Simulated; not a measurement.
# Co2O2, r2SCAN: a self-consistent calculation at fixed positions

Program: an electronic-structure code (development build), plane waves with its own PAW datasets. The cell is a known structure type with other elements put in, at an estimated volume. It was generated, and needn't be a real material.

## Input

Lengths are in Å, energies in eV and positions fractional. Keys for the starting density, mixing and convergence are left out.

```yaml
crystal:
  lattice:
    - [4.37455428, 2.18727714, 2.18727714]
    - [2.18727714, 4.37455428, 2.18727714]
    - [2.18727714, 2.18727714, 4.37455428]
  atoms:
    - { symbol: Co, position: [0.0, 0.0, 0.0], spin: 3.0 }
    - { symbol: Co, position: [0.5, 0.5, 0.5], spin: -3.0 }
    - { symbol: O, position: [0.25, 0.25, 0.25] }
    - { symbol: O, position: [0.75, 0.75, 0.75] }
kpoints:
  mp_grid: { grid: [7, 7, 7], shift: [0.5, 0.5, 0.5] }
magnetization:
  spin_polarized: true
scf:
  occupations: { method: fermi_dirac, width: 0.0771 }
hamiltonian:
  pseudopotentials: { kind: paw }
  xc: r2scan
basis:
  ecutwfc: 500
```

## Result

- Free energy: -11399.1490 eV per cell, -2849.7872 eV per atom (its zero depends on the PAW datasets)
- Energy extrapolated to zero smearing: -11399.1489 eV per cell
- Valence electrons: 46
- k-points at the start of the run: 44
- Spin: collinear
- Total spin moment of the cell: about 0.0 μB

Electrons near each atom are the smooth valence density's integral over a sphere (radii in Å: Co 1.39, O 0.95). The spheres may overlap, only waves up to 11 Å⁻¹ are summed, and the values aren't ionic charges. The spin moments are the program's own, from other spheres that don't overlap.

| Atom | Electrons | Spin moment, μB |
|---|---|---|
| Co 1 | 16.18 | 2.56 |
| Co 2 | 16.18 | -2.56 |
| O 3 | 5.75 | 0.00 |
| O 4 | 5.75 | 0.00 |

Long-wave Fourier components of the smooth valence density, as its integral over the cell times exp(-iG·r), in electrons:

| h k l | d, Å | Re | Im |
|---|---|---|---|
| 2 2 2 | 2.526 | 14.9 | 0.00 |
| 1 0 1 | 2.526 | 14.8 | 0.00 |
| 1 1 0 | 2.526 | 14.8 | 0.00 |
| 0 1 1 | 2.526 | 14.8 | 0.00 |
| 2 1 1 | 2.187 | 27.4 | 0.00 |
| 1 1 2 | 2.187 | 27.4 | 0.00 |
| 1 2 1 | 2.187 | 27.4 | 0.00 |
| 3 2 3 | 1.547 | 18.8 | 0.00 |
| 1 0 -1 | 1.547 | 18.5 | 0.00 |
| 1 -1 0 | 1.547 | 18.5 | 0.00 |
| 3 3 2 | 1.547 | 18.8 | 0.00 |
| 0 1 -1 | 1.547 | 18.5 | 0.00 |
| 2 3 3 | 1.547 | 18.8 | 0.00 |
| 4 3 3 | 1.319 | 9.51 | 0.00 |

This state isn't known to be the ground state.
